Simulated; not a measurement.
# Li3GdBi2, PBE: a self-consistent calculation at fixed positions

Program: an electronic-structure code (development build), plane waves with its own PAW datasets. The cell is strained, with displaced atoms. It was generated, and needn't be a real material.

## Input

Lengths are in Å, energies in eV and positions fractional. Keys for the starting density, mixing and convergence are left out.

```yaml
crystal:
  lattice:
    - [4.602609, 0.057424, -0.053918]
    - [-2.251574, 3.978904, 0.060182]
    - [-0.085544, 0.060865, 7.266103]
  atoms:
    - { symbol: Li, position: [0.338129, 0.681552, 0.644281] }
    - { symbol: Li, position: [0.649021, 0.335635, 0.3637] }
    - { symbol: Li, position: [0.008961, 0.020759, 0.496939] }
    - { symbol: Gd, position: [0.009154, 0.015863, 0.997325] }
    - { symbol: Bi, position: [0.328127, 0.660269, 0.25195] }
    - { symbol: Bi, position: [0.66497, 0.329241, 0.75713] }
kpoints:
  mp_grid: { grid: [5, 5, 3], shift: [0.0, 0.5, 0.0] }
magnetization:
  spin_polarized: false
scf:
  occupations: { method: fermi_dirac }
  lower_state_search: "off"
hamiltonian:
  pseudopotentials: { kind: paw }
  xc: pbe
basis:
  ecutwfc: 420
```

## Result

- Free energy: -34736.4188 eV per cell, -5789.4031 eV per atom (its zero depends on the PAW datasets)
- Energy extrapolated to zero smearing: -34735.9739 eV per cell
- Valence electrons: 57
- k-points at the start of the run: 38
- Spin: not polarised

Electrons near each atom are the smooth valence density's integral over a sphere (radii in Å: Li 1.40, Gd 1.40, Bi 1.40). The spheres may overlap, only waves up to 11 Å⁻¹ are summed, and the values aren't ionic charges.

| Atom | Electrons |
|---|---|
| Li 1 | 2.80 |
| Li 2 | 2.81 |
| Li 3 | 2.56 |
| Gd 4 | 15.82 |
| Bi 5 | 13.03 |
| Bi 6 | 13.04 |

Long-wave Fourier components of the smooth valence density, as its integral over the cell times exp(-iG·r), in electrons:

| h k l | d, Å | Re | Im |
|---|---|---|---|
| 0 0 1 | 7.264 | 10.4 | 0.29 |
| 1 0 0 | 4.034 | 2.44 | -1.19 |
| 0 1 0 | 4.006 | 2.48 | -1.80 |
| 1 -1 0 | 3.947 | 2.57 | 0.62 |
| 0 0 2 | 3.632 | -5.70 | 1.62 |
| 1 0 -1 | 3.545 | 24.9 | 0.00 |
| 0 1 1 | 3.534 | 24.2 | -0.57 |
| 1 -1 -1 | 3.511 | -2.36 | 0.39 |
| 1 0 1 | 3.508 | -2.42 | -0.23 |
| 0 1 -1 | 3.483 | -2.30 | -2.18 |
| 1 -1 1 | 3.427 | 23.6 | -0.23 |
| 1 0 -2 | 2.716 | 21.8 | -0.18 |
| 0 1 2 | 2.714 | 22.1 | -1.31 |
| 1 -1 -2 | 2.712 | 15.3 | 0.05 |

This state isn't known to be the ground state.
